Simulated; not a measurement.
# Cu2ZnSnS4, r2SCAN: a self-consistent calculation at fixed positions

Program: an electronic-structure code (development build), plane waves with its own PAW datasets. The cell is a slab in vacuum. It was generated, and needn't be a real material.

## Input

Lengths are in Å, energies in eV and positions fractional. Keys for the starting density, mixing and convergence are left out.

```yaml
crystal:
  lattice:
    - [6.548672, 0.0, 0.0]
    - [2.202283, 4.87003, 0.0]
    - [0.0, 0.0, 20.98932656]
  atoms:
    - { symbol: Cu, position: [0.231233, 0.853582, 0.51813142] }
    - { symbol: Cu, position: [0.849589, 0.586488, 0.5688821] }
    - { symbol: Zn, position: [0.641997, 0.186509, 0.47008205] }
    - { symbol: Sn, position: [0.031716, 0.481688, 0.40496773] }
    - { symbol: S, position: [0.908588, 0.298227, 0.49241695] }
    - { symbol: S, position: [0.555856, 0.972927, 0.54432125] }
    - { symbol: S, position: [0.11993, 0.647389, 0.59503227] }
    - { symbol: S, position: [0.352741, 0.593363, 0.44685365] }
kpoints:
  mp_grid: { grid: [3, 4, 1], shift: [0.0, 0.5, 0.0] }
magnetization:
  spin_polarized: false
scf:
  occupations: { method: fermi_dirac }
  lower_state_search: "off"
hamiltonian:
  pseudopotentials: { kind: paw }
  xc: r2scan
efield:
  axis: 3
  dipole_correction: true
  amplitude: 0.187
basis:
  ecutwfc: 500
```

## Result

- Free energy: -26248.9942 eV per cell, -3281.1243 eV per atom (its zero depends on the PAW datasets)
- Energy extrapolated to zero smearing: -26248.8809 eV per cell
- Valence electrons: 88
- k-points at the start of the run: 6
- Spin: not polarised

Electrons near each atom are the smooth valence density's integral over a sphere (radii in Å: Cu 1.40, Zn 1.40, Sn 1.40, S 1.32). The spheres may overlap, only waves up to 11 Å⁻¹ are summed, and the values aren't ionic charges.

| Atom | Electrons |
|---|---|
| Cu 1 | 18.91 |
| Cu 2 | 19.02 |
| Zn 3 | 11.72 |
| Sn 4 | 12.16 |
| S 5 | 5.67 |
| S 6 | 5.38 |
| S 7 | 5.38 |
| S 8 | 5.63 |

Long-wave Fourier components of the smooth valence density, as its integral over the cell times exp(-iG·r), in electrons:

| h k l | d, Å | Re | Im |
|---|---|---|---|
| 0 0 1 | 20.989 | -81.0 | 2.84 |
| 0 0 2 | 10.495 | 62.4 | -5.96 |
| 0 0 3 | 6.996 | -38.5 | 9.14 |
| 1 0 0 | 5.967 | 17.2 | -0.28 |
| 1 0 1 | 5.739 | -17.3 | 1.27 |
| 1 0 -1 | 5.739 | -10.5 | -0.39 |
| 0 0 4 | 5.247 | 16.4 | -11.7 |
| 1 0 2 | 5.187 | 11.4 | -3.57 |
| 1 0 -2 | 5.187 | -0.14 | 1.30 |
| 1 1 0 | 4.886 | -5.58 | -2.82 |
| 0 1 0 | 4.870 | -14.5 | 14.2 |
| 1 1 1 | 4.759 | 5.94 | 1.35 |
| 1 1 -1 | 4.759 | -0.87 | 5.39 |
| 0 1 1 | 4.744 | 1.67 | -11.3 |

This state isn't known to be the ground state.
